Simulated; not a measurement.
# Si4I2, PBE: a self-consistent calculation at fixed positions

Program: an electronic-structure code (development build), plane waves with its own PAW datasets. The cell is a known structure type with other elements put in, then strained and with its atoms displaced. It was generated, and needn't be a real material.

## Input

Lengths are in Å, energies in eV and positions fractional. Keys for the starting density, mixing and convergence are left out.

```yaml
crystal:
  lattice:
    - [0.033842, 4.386195, -0.063224]
    - [4.355028, 0.033842, -0.034381]
    - [2.251138, 2.31429, -7.315192]
  atoms:
    - { symbol: Si, position: [0.401739, 0.427863, 0.209021] }
    - { symbol: Si, position: [0.118535, 0.752795, 0.67482] }
    - { symbol: Si, position: [0.258526, 0.823713, 0.320064] }
    - { symbol: Si, position: [0.573631, 0.609005, 0.853267] }
    - { symbol: I, position: [0.980989, 0.984524, 0.011462] }
    - { symbol: I, position: [0.696122, 0.25399, 0.464052] }
kpoints:
  mp_grid: { grid: [4, 4, 3], shift: [0.5, 0.0, 0.5] }
magnetization:
  spin_polarized: false
scf:
  occupations: { method: fermi_dirac }
  lower_state_search: "off"
hamiltonian:
  pseudopotentials: { kind: paw }
  xc: pbe
basis:
  ecutwfc: 420
```

## Result

- Free energy: -17564.9509 eV per cell, -2927.4918 eV per atom (its zero depends on the PAW datasets)
- Energy extrapolated to zero smearing: -17564.9042 eV per cell
- Valence electrons: 50
- k-points at the start of the run: 24
- Spin: not polarised

Electrons near each atom are the smooth valence density's integral over a sphere (radii in Å: Si 1.40, I 1.40). The spheres may overlap, only waves up to 11 Å⁻¹ are summed, and the values aren't ionic charges.

| Atom | Electrons |
|---|---|
| Si 1 | 3.42 |
| Si 2 | 3.08 |
| Si 3 | 3.32 |
| Si 4 | 3.06 |
| I 5 | 15.04 |
| I 6 | 15.07 |

Long-wave Fourier components of the smooth valence density, as its integral over the cell times exp(-iG·r), in electrons:

| h k l | d, Å | Re | Im |
|---|---|---|---|
| 0 0 1 | 7.263 | 0.28 | -5.10 |
| 1 0 1 | 4.231 | 14.8 | -6.74 |
| 0 1 1 | 4.189 | 6.26 | 11.3 |
| 1 0 0 | 4.165 | 6.27 | 9.70 |
| 0 1 0 | 4.153 | 9.77 | -7.14 |
| 0 0 2 | 3.632 | 18.2 | 4.08 |
| 1 0 2 | 3.297 | 3.28 | 7.90 |
| 0 1 2 | 3.263 | 15.3 | -11.5 |
| 0 1 -1 | 3.213 | 13.3 | 11.6 |
| 1 0 -1 | 3.205 | 11.9 | -8.52 |
| 1 1 1 | 3.113 | 1.57 | -4.73 |
| 1 -1 0 | 3.066 | 1.09 | -4.25 |
| 1 1 2 | 2.894 | 17.5 | 7.14 |
| 1 -1 1 | 2.834 | 19.2 | 5.52 |

This state isn't known to be the ground state.
